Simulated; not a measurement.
# Mg2Mn4O8, r2SCAN: a self-consistent calculation at fixed positions

Program: an electronic-structure code (development build), plane waves with its own PAW datasets. The cell is strained, with displaced atoms. It was generated, and needn't be a real material.

## Input

Lengths are in Å, energies in eV and positions fractional. Keys for the starting density, mixing and convergence are left out.

```yaml
crystal:
  lattice:
    - [-0.002643, 5.851694, -0.017548]
    - [5.855705, -0.002643, 0.015748]
    - [2.913766, 2.93875, -4.748062]
  atoms:
    - { symbol: Mg, position: [0.027204, 0.973101, 0.007182] }
    - { symbol: Mg, position: [0.713742, 0.212634, 0.509574] }
    - { symbol: Mn, position: [0.866171, 0.596356, 0.784577], spin: 4.5 }
    - { symbol: Mn, position: [0.368527, 0.644788, 0.243919], spin: -4.5 }
    - { symbol: Mn, position: [0.360872, 0.618557, 0.741274], spin: -4.5 }
    - { symbol: Mn, position: [0.349423, 0.121431, 0.2272], spin: 4.5 }
    - { symbol: O, position: [0.582194, 0.373183, 0.255517] }
    - { symbol: O, position: [0.090969, 0.354265, 0.822442] }
    - { symbol: O, position: [0.105715, 0.41135, 0.197672] }
    - { symbol: O, position: [0.106399, 0.84263, 0.803214] }
    - { symbol: O, position: [0.098092, 0.846762, 0.290987] }
    - { symbol: O, position: [0.619829, 0.384244, 0.75365] }
    - { symbol: O, position: [0.63438, 0.846921, 0.266364] }
    - { symbol: O, position: [0.647237, 0.872734, 0.735512] }
kpoints:
  mp_grid: { grid: [4, 4, 4], shift: [0.0, 0.0, 0.0] }
magnetization:
  spin_polarized: true
scf:
  occupations: { method: fermi_dirac }
hamiltonian:
  pseudopotentials: { kind: paw }
  xc: r2scan
basis:
  ecutwfc: 500
```

## Result

- Free energy: -24024.4386 eV per cell, -1716.0313 eV per atom (its zero depends on the PAW datasets)
- Energy extrapolated to zero smearing: -24024.3972 eV per cell
- Valence electrons: 128
- k-points at the start of the run: 36
- Spin: collinear
- Total spin moment of the cell: about 0.4 μB

Electrons near each atom are the smooth valence density's integral over a sphere (radii in Å: Mg 1.40, Mn 1.40, O 0.95). The spheres may overlap, only waves up to 11 Å⁻¹ are summed, and the values aren't ionic charges. The spin moments are the program's own, from other spheres that don't overlap.

| Atom | Electrons | Spin moment, μB |
|---|---|---|
| Mg 1 | 10.85 | 0.00 |
| Mg 2 | 10.11 | 0.00 |
| Mn 3 | 14.46 | 3.34 |
| Mn 4 | 14.34 | -3.41 |
| Mn 5 | 14.57 | -3.19 |
| Mn 6 | 14.19 | 3.53 |
| O 7 | 5.69 | 0.05 |
| O 8 | 5.74 | -0.03 |
| O 9 | 5.61 | -0.02 |
| O 10 | 5.76 | 0.02 |
| O 11 | 5.77 | 0.04 |
| O 12 | 5.68 | 0.08 |
| O 13 | 5.63 | -0.06 |
| O 14 | 5.73 | -0.05 |

Long-wave Fourier components of the smooth valence density, as its integral over the cell times exp(-iG·r), in electrons:

| h k l | d, Å | Re | Im |
|---|---|---|---|
| 0 1 0 | 4.996 | -10.8 | 13.0 |
| 1 0 1 | 4.995 | -5.67 | 4.00 |
| 0 1 1 | 4.972 | -10.1 | -12.7 |
| 1 0 0 | 4.968 | -7.19 | -10.9 |
| 0 0 1 | 4.747 | 7.72 | -0.46 |
| 1 -1 0 | 4.141 | -1.68 | -2.90 |
| 1 1 1 | 4.137 | -5.60 | -4.17 |
| 1 -1 1 | 3.133 | 12.3 | -6.63 |
| 1 1 2 | 3.120 | 11.9 | 3.60 |
| 1 1 0 | 3.118 | 13.7 | 2.54 |
| 1 -1 -1 | 3.108 | 13.3 | -1.54 |
| 0 2 1 | 2.928 | 13.2 | 9.44 |
| 2 0 1 | 2.926 | 13.6 | -0.66 |
| 1 0 2 | 2.791 | 16.0 | 26.6 |

This state isn't known to be the ground state.
